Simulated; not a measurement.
# HgGeS4Li2, RPBE with spin-orbit coupling: a self-consistent calculation at fixed positions

Program: an electronic-structure code (development build), plane waves with its own PAW datasets. The cell is a known structure type with other elements put in, at an estimated volume. It was generated, and needn't be a real material.

## Input

Lengths are in Å, energies in eV and positions fractional. Keys for the starting density, mixing and convergence are left out.

```yaml
crystal:
  lattice:
    - [-3.266167, 3.266167, 3.886059]
    - [3.266167, -3.266167, 3.886059]
    - [3.266167, 3.266167, -3.886059]
  atoms:
    - { symbol: Hg, position: [0.0, 0.0, 0.0] }
    - { symbol: Ge, position: [0.5, 0.5, 0.0] }
    - { symbol: S, position: [0.4654, 0.4654, 0.606] }
    - { symbol: S, position: [0.5346, 0.1406, 0.0] }
    - { symbol: S, position: [0.8594, 0.8594, 0.394] }
    - { symbol: S, position: [0.1406, 0.5346, 0.0] }
    - { symbol: Li, position: [0.75, 0.25, 0.5] }
    - { symbol: Li, position: [0.25, 0.75, 0.5] }
kpoints:
  mp_grid: { grid: [4, 4, 4], shift: [0.5, 0.5, 0.5] }
magnetization:
  noncollinear: true
  spin_orbit: true
scf:
  occupations: { method: fermi_dirac }
hamiltonian:
  pseudopotentials: { kind: paw_fr }
  xc: rpbe
basis:
  ecutwfc: 420
```

## Result

- Free energy: -22206.9758 eV per cell, -2775.8720 eV per atom (its zero depends on the PAW datasets)
- Energy extrapolated to zero smearing: -22206.9534 eV per cell
- Valence electrons: 64
- k-points at the start of the run: 64 (the crystal's symmetry wasn't imposed)
- Spin: spinor wavefunctions, with every site's spin moment under 0.01 μB

Electrons near each atom are the smooth valence density's integral over a sphere (radii in Å: Hg 1.40, Ge 1.40, S 1.32, Li 1.40). The spheres may overlap, only waves up to 11 Å⁻¹ are summed, and the values aren't ionic charges.

| Atom | Electrons |
|---|---|
| Hg 1 | 18.28 |
| Ge 2 | 13.42 |
| S 3 | 5.33 |
| S 4 | 5.33 |
| S 5 | 5.33 |
| S 6 | 5.33 |
| Li 7 | 2.80 |
| Li 8 | 2.80 |

Long-wave Fourier components of the smooth valence density, as its integral over the cell times exp(-iG·r), in electrons:

| h k l | d, Å | Re | Im |
|---|---|---|---|
| 0 1 0 | 5.001 | 1.65 | 0.00 |
| 0 1 -1 | 5.001 | 1.65 | 0.00 |
| 1 0 0 | 5.001 | 1.65 | 0.00 |
| 1 0 -1 | 5.001 | 1.65 | 0.00 |
| 0 0 1 | 4.619 | 24.9 | 0.00 |
| 1 -1 0 | 4.619 | 24.9 | 0.00 |
| 1 1 -1 | 3.886 | 14.6 | 0.00 |
| 1 -1 1 | 3.266 | 17.6 | 0.00 |
| 1 -1 -1 | 3.266 | 17.6 | 0.00 |
| 2 0 -1 | 2.974 | 25.2 | -8.36 |
| 0 2 -1 | 2.974 | 25.2 | -8.36 |
| 1 1 0 | 2.974 | 25.2 | 8.36 |
| 1 1 -2 | 2.974 | 25.2 | 8.36 |
| 0 1 1 | 2.735 | 3.63 | -4.52 |

This state isn't known to be the ground state.
